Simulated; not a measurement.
# Ta4Se8, PBEsol: a self-consistent calculation at fixed positions

Program: an electronic-structure code (development build), plane waves with its own PAW datasets. The cell is a slab in vacuum. It was generated, and needn't be a real material.

## Input

Lengths are in Å, energies in eV and positions fractional. Keys for the starting density, mixing and convergence are left out.

```yaml
crystal:
  lattice:
    - [3.483919, 0.0, 0.0]
    - [-0.221707, -12.723005, 0.0]
    - [0.0, 0.0, 16.655797]
  atoms:
    - { symbol: Ta, position: [0.577527, 0.762939, 0.155137] }
    - { symbol: Ta, position: [0.089259, 0.764588, 0.342692] }
    - { symbol: Ta, position: [0.620941, 0.256072, 0.161613] }
    - { symbol: Ta, position: [0.099373, 0.260839, 0.342932] }
    - { symbol: Se, position: [0.574145, 0.877611, 0.026009] }
    - { symbol: Se, position: [0.116365, 0.890881, 0.219272] }
    - { symbol: Se, position: [0.070191, 0.389449, 0.091413] }
    - { symbol: Se, position: [0.605638, 0.380782, 0.274726] }
    - { symbol: Se, position: [0.608299, 0.611608, 0.034876] }
    - { symbol: Se, position: [0.129387, 0.613912, 0.218057] }
    - { symbol: Se, position: [0.120413, 0.117435, 0.08765] }
    - { symbol: Se, position: [0.57873, 0.133434, 0.275769] }
kpoints:
  mp_grid: { grid: [5, 2, 1], shift: [0.5, 0.0, 0.0] }
magnetization:
  spin_polarized: false
scf:
  occupations: { method: fermi_dirac }
  lower_state_search: "off"
hamiltonian:
  pseudopotentials: { kind: paw }
  xc: pbesol
basis:
  ecutwfc: 420
```

## Result

- Free energy: -82615.7078 eV per cell, -6884.6423 eV per atom (its zero depends on the PAW datasets)
- Energy extrapolated to zero smearing: -82615.4837 eV per cell
- Valence electrons: 180
- k-points at the start of the run: 6
- Spin: not polarised

Electrons near each atom are the smooth valence density's integral over a sphere (radii in Å: Ta 1.40, Se 1.40). The spheres may overlap, only waves up to 11 Å⁻¹ are summed, and the values aren't ionic charges.

| Atom | Electrons |
|---|---|
| Ta 1 | 11.01 |
| Ta 2 | 10.75 |
| Ta 3 | 11.13 |
| Ta 4 | 11.09 |
| Se 5 | 14.71 |
| Se 6 | 15.08 |
| Se 7 | 14.86 |
| Se 8 | 15.22 |
| Se 9 | 14.62 |
| Se 10 | 14.87 |
| Se 11 | 14.82 |
| Se 12 | 15.17 |

Long-wave Fourier components of the smooth valence density, as its integral over the cell times exp(-iG·r), in electrons:

| h k l | d, Å | Re | Im |
|---|---|---|---|
| 0 0 1 | 16.656 | 58.8 | -127 |
| 0 1 0 | 12.723 | -1.02 | -1.77 |
| 0 1 1 | 10.111 | -9.96 | 12.1 |
| 0 1 -1 | 10.111 | 8.81 | 9.66 |
| 0 0 2 | 8.328 | -34.4 | -40.5 |
| 0 1 2 | 6.968 | 4.55 | 14.8 |
| 0 1 -2 | 6.968 | -3.55 | 11.6 |
| 0 2 0 | 6.362 | -31.6 | 5.90 |
| 0 2 1 | 5.943 | 11.4 | 27.6 |
| 0 2 -1 | 5.943 | 2.81 | -28.6 |
| 0 0 3 | 5.552 | 17.6 | -1.23 |
| 0 1 3 | 5.089 | -3.34 | 0.20 |
| 0 1 -3 | 5.089 | 4.96 | -2.46 |
| 0 2 2 | 5.055 | 14.0 | -8.63 |

This state isn't known to be the ground state.
